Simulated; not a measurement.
# In4S4, a composed functional: a self-consistent calculation at fixed positions

Program: an electronic-structure code (development build), plane waves with its own PAW datasets. The cell matches entry 9008787 of the Crystallography Open Database, at 1.010 times its volume per atom. It carries a charge of -1 e.

## Input

Lengths are in Å, energies in eV and positions fractional. Keys for the starting density, mixing and convergence are left out.

```yaml
crystal:
  lattice:
    - [4.456268, 0.0, 0.0]
    - [0.0, 10.676182, 0.0]
    - [0.0, 0.0, 3.952655]
  atoms:
    - { symbol: In, position: [0.125, 0.121, 0.25] }
    - { symbol: In, position: [0.875, 0.879, 0.75] }
    - { symbol: In, position: [0.625, 0.379, 0.75] }
    - { symbol: In, position: [0.375, 0.621, 0.25] }
    - { symbol: S, position: [0.505, 0.855, 0.25] }
    - { symbol: S, position: [0.495, 0.145, 0.75] }
    - { symbol: S, position: [0.005, 0.645, 0.75] }
    - { symbol: S, position: [0.995, 0.355, 0.25] }
kpoints:
  mp_grid: { grid: [3, 1, 3], shift: [0, 0, 0] }
magnetization:
  spin_polarized: false
scf:
  occupations: { method: cold, width: 0.013 }
hamiltonian:
  pseudopotentials: { kind: paw }
  xc:
    exchange: pbe
    correlation: pbe
    exx: { coeff: 0.396, omega: 0.107 }
total_charge: -1
basis:
  ecutwfc: 420
```

## Result

The hybrid ran on the mesh above. Its free energy and density were then corrected to a 4×2×5 mesh, by adding the change that a PBE run showed between the two meshes.

- Free energy: -26022.3999 eV per cell, -3252.8000 eV per atom (its zero depends on the PAW datasets)
- Valence electrons: 77
- k-points at the start of the run: 4
- Spin: not polarised

Electrons near each atom are the smooth valence density's integral over a sphere (radii in Å: In 1.40, S 1.32). The spheres may overlap, only waves up to 11 Å⁻¹ are summed, and the values aren't ionic charges.

| Atom | Electrons |
|---|---|
| In 1 | 11.39 |
| In 2 | 11.39 |
| In 3 | 11.39 |
| In 4 | 11.39 |
| S 5 | 5.40 |
| S 6 | 5.40 |
| S 7 | 5.40 |
| S 8 | 5.40 |

Long-wave Fourier components of the smooth valence density, as the integral over the cell of the density times exp(-iG·r), in electrons:

| h k l | d, Å | Re | Im |
|---|---|---|---|
| 0 2 0 | 5.338 | -2.35 | 0.00 |
| 1 1 0 | 4.112 | 9.77 | 0.00 |
| 1 -1 0 | 4.112 | 9.77 | 0.00 |
| 1 2 0 | 3.421 | -23.9 | 0.00 |
| 1 -2 0 | 3.421 | 23.9 | 0.00 |
| 0 2 1 | 3.177 | -20.1 | 0.00 |
| 0 2 -1 | 3.177 | 20.1 | 0.00 |
| 1 0 1 | 2.957 | -20.6 | 0.00 |
| 1 0 -1 | 2.957 | 20.6 | 0.00 |
| 1 1 1 | 2.850 | -21.8 | 0.00 |
| 1 1 -1 | 2.850 | 21.8 | 0.00 |
| 1 -1 1 | 2.850 | 21.8 | 0.00 |
| 1 -1 -1 | 2.850 | -21.8 | 0.00 |
| 1 3 0 | 2.781 | -4.25 | 0.00 |

This state isn't known to be the ground state.
